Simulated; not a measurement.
# LuSi2Ru2, PBE: a self-consistent calculation at fixed positions

Program: an electronic-structure code (development build), plane waves with its own PAW datasets. The cell is disordered. It was generated, and needn't be a real material.

## Input

Lengths are in Å, energies in eV and positions fractional. Keys for the starting density, mixing and convergence are left out.

```yaml
crystal:
  lattice:
    - [4.084676, -0.495622, -0.705019]
    - [-0.706488, 4.525876, 0.919712]
    - [0.000488, -0.441863, 4.944527]
  atoms:
    - { symbol: Lu, position: [0.343017, 0.744205, 0.098077] }
    - { symbol: Si, position: [0.937778, 0.280393, 0.50877] }
    - { symbol: Si, position: [0.396123, 0.228065, 0.369139] }
    - { symbol: Ru, position: [0.978737, 0.786298, 0.547996] }
    - { symbol: Ru, position: [0.675782, 0.352707, 0.900395] }
kpoints:
  mp_grid: { grid: [5, 4, 4], shift: [0.0, 0.0, 0.5] }
magnetization:
  spin_polarized: false
scf:
  occupations: { method: fermi_dirac }
  lower_state_search: "off"
hamiltonian:
  pseudopotentials: { kind: paw }
  xc: pbe
basis:
  ecutwfc: 420
```

## Result

- Free energy: -27759.9493 eV per cell, -5551.9899 eV per atom (its zero depends on the PAW datasets)
- Energy extrapolated to zero smearing: -27759.8574 eV per cell
- Valence electrons: 65
- k-points at the start of the run: 40
- Spin: not polarised

Electrons near each atom are the smooth valence density's integral over a sphere (radii in Å: Lu 1.40, Si 1.40, Ru 1.40). The spheres may overlap, only waves up to 11 Å⁻¹ are summed, and the values aren't ionic charges.

| Atom | Electrons |
|---|---|
| Lu 1 | 23.01 |
| Si 2 | 4.01 |
| Si 3 | 3.87 |
| Ru 4 | 15.31 |
| Ru 5 | 15.07 |

Long-wave Fourier components of the smooth valence density, as its integral over the cell times exp(-iG·r), in electrons:

| h k l | d, Å | Re | Im |
|---|---|---|---|
| 0 0 1 | 4.891 | 11.2 | -2.38 |
| 0 1 0 | 4.452 | -5.57 | 18.4 |
| 1 0 0 | 3.953 | -4.16 | -4.75 |
| 1 -1 0 | 3.489 | -16.2 | -9.24 |
| 0 1 1 | 3.408 | 3.55 | -2.42 |
| 1 0 -1 | 3.294 | -7.08 | -12.9 |
| 0 1 -1 | 3.188 | -18.9 | 3.09 |
| 1 -1 -1 | 3.098 | -31.3 | 3.46 |
| 1 0 1 | 2.894 | -34.0 | 0.48 |
| 1 -1 1 | 2.638 | -4.57 | 14.6 |
| 1 1 0 | 2.610 | 22.2 | -1.48 |
| 0 0 2 | 2.446 | 14.3 | -10.6 |
| 1 1 -1 | 2.350 | 20.9 | -11.5 |
| 1 1 1 | 2.259 | 9.39 | -16.0 |

This state isn't known to be the ground state.
